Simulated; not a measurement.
# Tb4Se3N2, a composed functional: a self-consistent calculation at fixed positions

Program: an electronic-structure code (development build), plane waves with its own PAW datasets. The cell matches entry 1534608 of the Crystallography Open Database, at 1.021 times its volume per atom.

## Input

Lengths are in Å, energies in eV and positions fractional. Keys for the starting density, mixing and convergence are left out.

```yaml
crystal:
  lattice:
    - [6.71387339, 1.98512274, 0.0]
    - [6.71387339, -1.98512274, 0.0]
    - [6.74710141, 0.0, -7.93425818]
  atoms:
    - { symbol: Tb, position: [0.11416, 0.11416, 0.64083] }
    - { symbol: Tb, position: [0.88584, 0.88584, 0.35917] }
    - { symbol: Se, position: [0.0, 0.0, 0.0] }
    - { symbol: "N", position: [0.2887, 0.2887, 0.3602] }
    - { symbol: "N", position: [0.7113, 0.7113, 0.6398] }
    - { symbol: Se, position: [0.39381, 0.39381, 0.7722] }
    - { symbol: Se, position: [0.60619, 0.60619, 0.2278] }
    - { symbol: Tb, position: [0.29206, 0.29206, 0.14839] }
    - { symbol: Tb, position: [0.70794, 0.70794, 0.85161] }
kpoints:
  mp_grid: { grid: [5, 5, 3], shift: [0.0, 0.0, 0.0] }
magnetization:
  spin_polarized: false
scf:
  occupations: { method: fermi_dirac }
  lower_state_search: "off"
hamiltonian:
  pseudopotentials: { kind: paw }
  xc: { exchange: { pbe: 0.16, rpw86: 0.84 }, correlation: lda }
basis:
  ecutwfc: 420
```

## Result

- Free energy: -57684.0107 eV per cell, -6409.3345 eV per atom (its zero depends on the PAW datasets)
- Energy extrapolated to zero smearing: -57683.4678 eV per cell
- Valence electrons: 134
- k-points at the start of the run: 24
- Spin: not polarised

Electrons near each atom are the smooth valence density's integral over a sphere (radii in Å: Tb 1.40, Se 1.40, N 1.02). The spheres may overlap, only waves up to 11 Å⁻¹ are summed, and the values aren't ionic charges.

| Atom | Electrons |
|---|---|
| Tb 1 | 16.91 |
| Tb 2 | 16.91 |
| Se 3 | 15.24 |
| N 4 | 4.89 |
| N 5 | 4.89 |
| Se 6 | 15.16 |
| Se 7 | 15.16 |
| Tb 8 | 16.91 |
| Tb 9 | 16.91 |

Long-wave Fourier components of the smooth valence density, as its integral over the cell times exp(-iG·r), in electrons:

| h k l | d, Å | Re | Im |
|---|---|---|---|
| 0 0 1 | 7.934 | 11.8 | 0.00 |
| 1 1 1 | 6.714 | 15.3 | 0.00 |
| 1 1 2 | 5.136 | -10.8 | 0.00 |
| 1 1 0 | 5.115 | -10.2 | 0.00 |
| 0 0 2 | 3.967 | -26.9 | 0.00 |
| 1 0 1 | 3.703 | -4.00 | 0.00 |
| 0 1 1 | 3.703 | -4.00 | 0.00 |
| 0 1 0 | 3.701 | 3.98 | 0.00 |
| 1 0 0 | 3.701 | 3.98 | 0.00 |
| 1 1 3 | 3.422 | 66.4 | 0.00 |
| 1 1 -1 | 3.409 | -7.85 | 0.00 |
| 2 2 2 | 3.357 | 8.19 | 0.00 |
| 2 2 3 | 3.096 | -6.04 | 0.00 |
| 1 0 2 | 3.092 | 0.15 | 0.00 |

A later search on this cell and these settings reached a state 33 meV per atom lower, so the state above isn't the ground state.
